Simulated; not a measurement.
# FeF6Rb2Na, PBEsol: a self-consistent calculation at fixed positions

Program: an electronic-structure code (development build), plane waves with its own PAW datasets. The cell is strained, with displaced atoms. It was generated, and needn't be a real material.

## Input

Lengths are in Å, energies in eV and positions fractional. Keys for the starting density, mixing and convergence are left out.

```yaml
crystal:
  lattice:
    - [0.012344, 4.095185, 4.098593]
    - [4.103484, 0.006218, 4.10472]
    - [4.099849, 4.097677, 0.009853]
  atoms:
    - { symbol: Fe, position: [0.997694, 0.003287, 0.006784] }
    - { symbol: F, position: [0.772282, 0.226227, 0.224301] }
    - { symbol: F, position: [0.232327, 0.774058, 0.221357] }
    - { symbol: F, position: [0.22883, 0.762553, 0.769829] }
    - { symbol: F, position: [0.768966, 0.2186, 0.779188] }
    - { symbol: F, position: [0.230995, 0.226549, 0.769233] }
    - { symbol: F, position: [0.774945, 0.76902, 0.226573] }
    - { symbol: Rb, position: [0.25027, 0.258541, 0.235049] }
    - { symbol: Rb, position: [0.737974, 0.754484, 0.757671] }
    - { symbol: Na, position: [0.498414, 0.501052, 0.494819] }
kpoints:
  mp_grid: { grid: [4, 4, 4], shift: [0.0, 0.5, 0.0] }
magnetization:
  spin_polarized: false
scf:
  occupations: { method: fermi_dirac }
  lower_state_search: "off"
hamiltonian:
  pseudopotentials: { kind: paw }
  xc: pbesol
basis:
  ecutwfc: 420
```

## Result

- Free energy: -17169.6012 eV per cell, -1716.9601 eV per atom (its zero depends on the PAW datasets)
- Energy extrapolated to zero smearing: -17169.4687 eV per cell
- Valence electrons: 85
- k-points at the start of the run: 32
- Spin: not polarised

Electrons near each atom are the smooth valence density's integral over a sphere (radii in Å: Fe 1.40, F 0.96, Rb 1.40, Na 1.40). The spheres may overlap, only waves up to 11 Å⁻¹ are summed, and the values aren't ionic charges.

| Atom | Electrons |
|---|---|
| Fe 1 | 17.12 |
| F 2 | 6.74 |
| F 3 | 6.73 |
| F 4 | 6.69 |
| F 5 | 6.71 |
| F 6 | 6.71 |
| F 7 | 6.71 |
| Rb 8 | 7.49 |
| Rb 9 | 7.49 |
| Na 10 | 8.55 |

Long-wave Fourier components of the smooth valence density, as its integral over the cell times exp(-iG·r), in electrons:

| h k l | d, Å | Re | Im |
|---|---|---|---|
| 1 1 1 | 4.740 | 10.4 | -0.77 |
| 0 1 0 | 4.730 | 11.1 | -0.06 |
| 0 0 1 | 4.724 | 12.6 | -0.71 |
| 1 0 0 | 4.721 | 10.3 | 0.03 |
| 1 1 0 | 4.097 | 21.7 | 0.68 |
| 0 1 1 | 4.096 | 21.6 | -0.47 |
| 1 0 1 | 4.093 | 21.8 | -0.55 |
| 1 2 1 | 2.902 | 15.5 | -1.45 |
| 1 1 2 | 2.898 | 15.6 | -0.88 |
| 2 1 1 | 2.897 | 15.4 | 0.84 |
| 0 1 -1 | 2.894 | 15.8 | -0.60 |
| 1 -1 0 | 2.892 | 15.5 | 1.46 |
| 1 0 -1 | 2.891 | 15.5 | 1.13 |
| 1 2 2 | 2.474 | 3.33 | -1.78 |

This state isn't known to be the ground state.
